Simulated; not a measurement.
# Sr2CoO6W, r2SCAN: a self-consistent calculation at fixed positions

Program: an electronic-structure code (development build), plane waves with its own PAW datasets. The cell is a known structure type with other elements put in, at an estimated volume. It was generated, and needn't be a real material.

## Input

Lengths are in Å, energies in eV and positions fractional. Keys for the starting density, mixing and convergence are left out.

```yaml
crystal:
  lattice:
    - [0.0, 5.44047054, 0.0]
    - [5.44047054, 0.0, 0.0]
    - [2.72023476, 2.72023476, -4.21663993]
  atoms:
    - { symbol: Sr, position: [0.75, 0.25, 0.5] }
    - { symbol: Sr, position: [0.25, 0.75, 0.5] }
    - { symbol: Co, position: [0.0, 0.0, 0.0] }
    - { symbol: O, position: [0.276, 0.276, 0.448] }
    - { symbol: O, position: [0.724, 0.724, 0.552] }
    - { symbol: W, position: [0.5, 0.5, 0.0] }
    - { symbol: O, position: [0.213, 0.289, 0.0] }
    - { symbol: O, position: [0.289, 0.787, 0.0] }
    - { symbol: O, position: [0.787, 0.711, 0.0] }
    - { symbol: O, position: [0.711, 0.213, 0.0] }
kpoints:
  mp_grid: { grid: [4, 4, 4], shift: [0.0, 0.0, 0.0] }
magnetization:
  spin_polarized: false
scf:
  occupations: { method: gaussian, width: 0.1436 }
  lower_state_search: "off"
hamiltonian:
  pseudopotentials: { kind: paw }
  xc: r2scan
total_charge: 2
basis:
  ecutwfc: 500
```

## Result

- Free energy: -26080.3636 eV per cell, -2608.0364 eV per atom (its zero depends on the PAW datasets)
- Energy extrapolated to zero smearing: -26080.3157 eV per cell
- Valence electrons: 85
- k-points at the start of the run: 14
- Spin: not polarised

Electrons near each atom are the smooth valence density's integral over a sphere (radii in Å: Sr 1.40, Co 1.39, O 0.95, W 1.40). The spheres may overlap, only waves up to 11 Å⁻¹ are summed, and the values aren't ionic charges.

| Atom | Electrons |
|---|---|
| Sr 1 | 7.92 |
| Sr 2 | 7.92 |
| Co 3 | 16.60 |
| O 4 | 5.67 |
| O 5 | 5.67 |
| W 6 | 13.26 |
| O 7 | 5.67 |
| O 8 | 5.67 |
| O 9 | 5.67 |
| O 10 | 5.67 |

Long-wave Fourier components of the smooth valence density, as its integral over the cell times exp(-iG·r), in electrons:

| h k l | d, Å | Re | Im |
|---|---|---|---|
| 0 1 0 | 4.572 | 2.59 | 0.00 |
| 0 1 1 | 4.572 | 2.59 | 0.00 |
| 1 0 0 | 4.572 | 2.59 | 0.00 |
| 1 0 1 | 4.572 | 2.59 | 0.00 |
| 0 0 1 | 4.217 | 21.7 | 0.00 |
| 1 -1 0 | 3.847 | 19.5 | 0.00 |
| 1 1 1 | 3.847 | 19.5 | 0.00 |
| 1 1 2 | 2.842 | 18.1 | 0.00 |
| 1 -1 1 | 2.842 | 18.1 | 0.00 |
| 1 -1 -1 | 2.842 | 18.1 | 0.00 |
| 1 1 0 | 2.842 | 18.1 | 0.00 |
| 0 2 1 | 2.720 | 19.7 | 0.00 |
| 2 0 1 | 2.720 | 19.7 | 0.00 |
| 0 1 2 | 2.497 | 9.15 | 0.00 |

This state isn't known to be the ground state.
